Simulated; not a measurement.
# YGa4Ti2, r2SCAN: a self-consistent calculation at fixed positions

Program: an electronic-structure code (development build), plane waves with its own PAW datasets. The cell is strained, with displaced atoms. It was generated, and needn't be a real material.

## Input

Lengths are in Å, energies in eV and positions fractional. Keys for the starting density, mixing and convergence are left out.

```yaml
crystal:
  lattice:
    - [-3.328463, 3.33618, 2.723366]
    - [3.331312, -3.331961, 2.72169]
    - [3.334782, 3.33828, -2.718202]
  atoms:
    - { symbol: "Y", position: [0.976475, 0.992939, 0.994561] }
    - { symbol: Ga, position: [0.288895, 0.305072, 0.615137] }
    - { symbol: Ga, position: [0.318434, 0.678367, 0.029535] }
    - { symbol: Ga, position: [0.70415, 0.670094, 0.372933] }
    - { symbol: Ga, position: [0.676285, 0.25175, 0.979997] }
    - { symbol: Ti, position: [0.750772, 0.273821, 0.517594] }
    - { symbol: Ti, position: [0.255915, 0.757707, 0.50341] }
kpoints:
  mp_grid: { grid: [4, 4, 4], shift: [0.0, 0.5, 0.5] }
magnetization:
  spin_polarized: false
scf:
  occupations: { method: cold, width: 0.0418 }
  lower_state_search: "off"
hamiltonian:
  pseudopotentials: { kind: paw }
  xc: r2scan
basis:
  ecutwfc: 500
```

## Result

- Free energy: -24033.1495 eV per cell, -3433.3071 eV per atom (its zero depends on the PAW datasets)
- Energy extrapolated to zero smearing: -24033.1498 eV per cell
- Valence electrons: 87
- k-points at the start of the run: 32
- Spin: not polarised

Electrons near each atom are the smooth valence density's integral over a sphere (radii in Å: Y 1.40, Ga 1.40, Ti 1.40). The spheres may overlap, only waves up to 11 Å⁻¹ are summed, and the values aren't ionic charges.

| Atom | Electrons |
|---|---|
| Y 1 | 8.92 |
| Ga 2 | 12.28 |
| Ga 3 | 12.33 |
| Ga 4 | 12.34 |
| Ga 5 | 12.35 |
| Ti 6 | 10.92 |
| Ti 7 | 10.95 |

Long-wave Fourier components of the smooth valence density, as its integral over the cell times exp(-iG·r), in electrons:

| h k l | d, Å | Re | Im |
|---|---|---|---|
| 0 0 1 | 4.721 | -5.56 | 0.28 |
| 1 -1 0 | 4.712 | -6.46 | 1.56 |
| 1 0 0 | 4.222 | -7.85 | 0.80 |
| 0 1 0 | 4.219 | -7.10 | -1.34 |
| 0 1 -1 | 4.216 | -7.37 | -2.21 |
| 1 0 -1 | 4.215 | -7.85 | 0.76 |
| 1 -1 1 | 3.337 | -6.90 | 4.34 |
| 1 -1 -1 | 3.333 | -6.73 | 6.70 |
| 1 1 -1 | 2.723 | 25.3 | 7.09 |
| 1 0 1 | 2.620 | 8.70 | 1.79 |
| 0 1 1 | 2.619 | 19.8 | 1.75 |
| 2 -1 0 | 2.616 | 18.3 | -1.59 |
| 0 1 -2 | 2.616 | 11.4 | -2.43 |
| 1 0 -2 | 2.615 | 16.7 | -0.83 |

This state isn't known to be the ground state.
